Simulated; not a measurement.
# Ba2Ge2Tl2, r2SCAN: a self-consistent calculation at fixed positions

Program: an electronic-structure code (development build), plane waves with its own PAW datasets. The cell is a known structure type with other elements put in, at an estimated volume. It was generated, and needn't be a real material.

## Input

Lengths are in Å, energies in eV and positions fractional. Keys for the starting density, mixing and convergence are left out.

```yaml
crystal:
  lattice:
    - [4.76599, 0.0, 0.0]
    - [-2.382995, 4.127473, 0.0]
    - [0.0, 0.0, 9.53198]
  atoms:
    - { symbol: Ba, position: [0.0, 0.0, 0.0] }
    - { symbol: Ba, position: [0.0, 0.0, 0.5] }
    - { symbol: Ge, position: [0.3333, 0.6667, 0.75] }
    - { symbol: Ge, position: [0.6666, 0.3333, 0.25] }
    - { symbol: Tl, position: [0.3333, 0.6667, 0.25] }
    - { symbol: Tl, position: [0.6666, 0.3333, 0.75] }
kpoints:
  mp_grid: { grid: [4, 4, 2], shift: [0.0, 0.0, 0.5] }
magnetization:
  spin_polarized: false
scf:
  occupations: { method: methfessel_paxton, width: 0.1086 }
  lower_state_search: "off"
hamiltonian:
  pseudopotentials: { kind: paw }
  xc: r2scan
basis:
  ecutwfc: 500
```

## Result

- Free energy: -43454.6054 eV per cell, -7242.4342 eV per atom (its zero depends on the PAW datasets)
- Energy extrapolated to zero smearing: -43454.6037 eV per cell
- Valence electrons: 74
- k-points at the start of the run: 7
- Spin: not polarised

Electrons near each atom are the smooth valence density's integral over a sphere (radii in Å: Ba 1.40, Ge 1.40, Tl 1.40). The spheres may overlap, only waves up to 11 Å⁻¹ are summed, and the values aren't ionic charges.

| Atom | Electrons |
|---|---|
| Ba 1 | 7.38 |
| Ba 2 | 7.38 |
| Ge 3 | 12.90 |
| Ge 4 | 12.90 |
| Tl 5 | 11.41 |
| Tl 6 | 11.41 |

Long-wave Fourier components of the smooth valence density, as its integral over the cell times exp(-iG·r), in electrons:

| h k l | d, Å | Re | Im |
|---|---|---|---|
| 0 0 2 | 4.766 | -31.1 | 0.00 |
| 0 1 0 | 4.128 | -9.85 | 0.00 |
| 1 0 0 | 4.128 | -9.86 | -0.01 |
| 1 -1 0 | 4.128 | -9.86 | -0.01 |
| 0 1 1 | 3.788 | -4.09 | 0.00 |
| 0 1 -1 | 3.788 | 4.09 | 0.00 |
| 1 0 1 | 3.788 | 4.09 | 0.00 |
| 1 0 -1 | 3.788 | -4.09 | 0.00 |
| 1 -1 1 | 3.788 | -4.09 | 0.00 |
| 1 -1 -1 | 3.788 | 4.09 | 0.00 |
| 0 1 2 | 3.120 | 24.4 | 0.00 |
| 0 1 -2 | 3.120 | 24.4 | 0.00 |
| 1 0 2 | 3.120 | 24.4 | 0.01 |
| 1 0 -2 | 3.120 | 24.4 | 0.01 |

This state isn't known to be the ground state.
